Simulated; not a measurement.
# Li4Fe2Si2O8, r2SCAN: a self-consistent calculation at fixed positions

Program: an electronic-structure code (development build), plane waves with its own PAW datasets. The cell is strained, with displaced atoms. It was generated, and needn't be a real material.

## Input

Lengths are in Å, energies in eV and positions fractional. Keys for the starting density, mixing and convergence are left out.

```yaml
crystal:
  lattice:
    - [6.120275, -0.108914, 0.172412]
    - [-0.092844, 5.264142, -0.009169]
    - [0.136557, -0.008519, 4.914399]
  atoms:
    - { symbol: Li, position: [0.246032, 0.331123, 0.000521] }
    - { symbol: Li, position: [0.246794, 0.663102, 0.493011] }
    - { symbol: Li, position: [0.74886, 0.335513, 0.957271] }
    - { symbol: Li, position: [0.702158, 0.677798, 0.477151] }
    - { symbol: Fe, position: [0.487355, 0.826689, 0.998602] }
    - { symbol: Fe, position: [0.993085, 0.177576, 0.480347] }
    - { symbol: Si, position: [0.998589, 0.871632, 0.983577] }
    - { symbol: Si, position: [0.469215, 0.168668, 0.499311] }
    - { symbol: O, position: [0.210379, 0.690512, 0.906591] }
    - { symbol: O, position: [0.284798, 0.340153, 0.414931] }
    - { symbol: O, position: [0.790908, 0.675456, 0.885463] }
    - { symbol: O, position: [0.711073, 0.325944, 0.42797] }
    - { symbol: O, position: [0.0006, 0.14001, 0.917108] }
    - { symbol: O, position: [0.490562, 0.840614, 0.385741] }
    - { symbol: O, position: [0.510778, 0.14328, 0.806928] }
    - { symbol: O, position: [0.010842, 0.830806, 0.351594] }
kpoints:
  mp_grid: { grid: [3, 4, 4], shift: [0.5, 0.0, 0.5] }
magnetization:
  spin_polarized: false
scf:
  occupations: { method: fermi_dirac }
  lower_state_search: "off"
hamiltonian:
  pseudopotentials: { kind: paw }
  xc: r2scan
basis:
  ecutwfc: 500
```

## Result

- Free energy: -15627.3789 eV per cell, -976.7112 eV per atom (its zero depends on the PAW datasets)
- Energy extrapolated to zero smearing: -15627.2989 eV per cell
- Valence electrons: 100
- k-points at the start of the run: 24
- Spin: not polarised

Electrons near each atom are the smooth valence density's integral over a sphere (radii in Å: Li 1.40, Fe 1.40, Si 1.40, O 0.95). The spheres may overlap, only waves up to 11 Å⁻¹ are summed, and the values aren't ionic charges.

| Atom | Electrons |
|---|---|
| Li 1 | 3.61 |
| Li 2 | 4.54 |
| Li 3 | 3.84 |
| Li 4 | 4.36 |
| Fe 5 | 16.11 |
| Fe 6 | 15.87 |
| Si 7 | 7.16 |
| Si 8 | 7.16 |
| O 9 | 5.87 |
| O 10 | 5.96 |
| O 11 | 5.81 |
| O 12 | 5.84 |
| O 13 | 6.02 |
| O 14 | 5.84 |
| O 15 | 5.96 |
| O 16 | 5.77 |

Long-wave Fourier components of the smooth valence density, as its integral over the cell times exp(-iG·r), in electrons:

| h k l | d, Å | Re | Im |
|---|---|---|---|
| 1 0 0 | 6.110 | -0.27 | -1.47 |
| 0 1 0 | 5.262 | 13.4 | 1.06 |
| 0 0 1 | 4.909 | -1.73 | 0.12 |
| 1 -1 0 | 4.059 | -2.12 | 15.7 |
| 1 0 1 | 3.936 | -16.0 | -3.01 |
| 1 1 0 | 3.919 | 2.54 | -16.5 |
| 1 0 -1 | 3.727 | -11.9 | 0.48 |
| 0 1 -1 | 3.593 | 0.53 | 21.5 |
| 0 1 1 | 3.586 | 3.68 | 21.5 |
| 1 -1 1 | 3.189 | -6.28 | -3.43 |
| 1 1 1 | 3.115 | -11.0 | -4.67 |
| 1 -1 -1 | 3.070 | -12.8 | 3.27 |
| 2 0 0 | 3.055 | 19.1 | 1.00 |
| 1 1 -1 | 3.013 | -6.67 | 0.98 |

This state isn't known to be the ground state.
